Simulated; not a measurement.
# Ni2Rh2Br6, a composed functional: a self-consistent calculation at fixed positions

Program: an electronic-structure code (development build), plane waves with its own PAW datasets. The cell is a known structure type with other elements put in, at an estimated volume. It was generated, and needn't be a real material.

## Input

Lengths are in Å, energies in eV and positions fractional. Keys for the starting density, mixing and convergence are left out.

```yaml
crystal:
  lattice:
    - [3.405308, 5.898164, 0.0]
    - [-3.405308, 5.898164, 0.0]
    - [0.0, 0.0, 5.817323]
  atoms:
    - { symbol: Ni, position: [0.0, 0.0, 0.0] }
    - { symbol: Ni, position: [0.0, 0.0, 0.5] }
    - { symbol: Rh, position: [0.3333, 0.3334, 0.75] }
    - { symbol: Rh, position: [0.6666, 0.6667, 0.25] }
    - { symbol: Br, position: [0.157, 0.686, 0.25] }
    - { symbol: Br, position: [0.314, 0.843, 0.75] }
    - { symbol: Br, position: [0.157, 0.157, 0.25] }
    - { symbol: Br, position: [0.843, 0.314, 0.75] }
    - { symbol: Br, position: [0.686, 0.157, 0.25] }
    - { symbol: Br, position: [0.843, 0.843, 0.75] }
kpoints:
  mp_grid: { grid: [2, 2, 2], shift: [0, 0, 0] }
magnetization:
  spin_polarized: false
scf:
  occupations: { method: fermi_dirac }
hamiltonian:
  pseudopotentials: { kind: paw }
  xc:
    exchange: pbe
    correlation: pbe
    exx: { coeff: 0.35, omega: 0.243 }
basis:
  ecutwfc: 420
```

## Result

The hybrid ran on the mesh above. Its free energy and density were then corrected to a 3×3×3 mesh, by adding the change that a PBE run showed between the two meshes.

- Free energy: -41193.5507 eV per cell, -4119.3551 eV per atom (its zero depends on the PAW datasets)
- Valence electrons: 112
- k-points at the start of the run: 6
- Spin: not polarised

Electrons near each atom are the smooth valence density's integral over a sphere (radii in Å: Ni 1.38, Rh 1.40, Br 1.40). The spheres may overlap, only waves up to 11 Å⁻¹ are summed, and the values aren't ionic charges.

| Atom | Electrons |
|---|---|
| Ni 1 | 18.02 |
| Ni 2 | 18.02 |
| Rh 3 | 15.60 |
| Rh 4 | 15.60 |
| Br 5 | 6.18 |
| Br 6 | 6.18 |
| Br 7 | 6.18 |
| Br 8 | 6.18 |
| Br 9 | 6.18 |
| Br 10 | 6.18 |

Long-wave Fourier components of the smooth valence density, as its integral over the cell times exp(-iG·r), in electrons:

| h k l | d, Å | Re | Im |
|---|---|---|---|
| 0 1 0 | 5.898 | 26.1 | 0.00 |
| 1 0 0 | 5.898 | 26.1 | 0.00 |
| 1 1 0 | 5.898 | 26.1 | 0.00 |
| 0 1 1 | 4.142 | 16.2 | -0.01 |
| 0 1 -1 | 4.142 | -16.2 | 0.01 |
| 1 0 1 | 4.142 | 16.2 | 0.01 |
| 1 0 -1 | 4.142 | -16.2 | -0.01 |
| 1 1 1 | 4.142 | -16.2 | 0.00 |
| 1 1 -1 | 4.142 | 16.2 | 0.00 |
| 1 -1 0 | 3.405 | 45.0 | 0.01 |
| 1 2 0 | 3.405 | 45.0 | -0.01 |
| 2 1 0 | 3.405 | 45.0 | 0.01 |
| 0 2 0 | 2.949 | 8.44 | 0.01 |
| 2 0 0 | 2.949 | 8.44 | -0.01 |

This state isn't known to be the ground state.
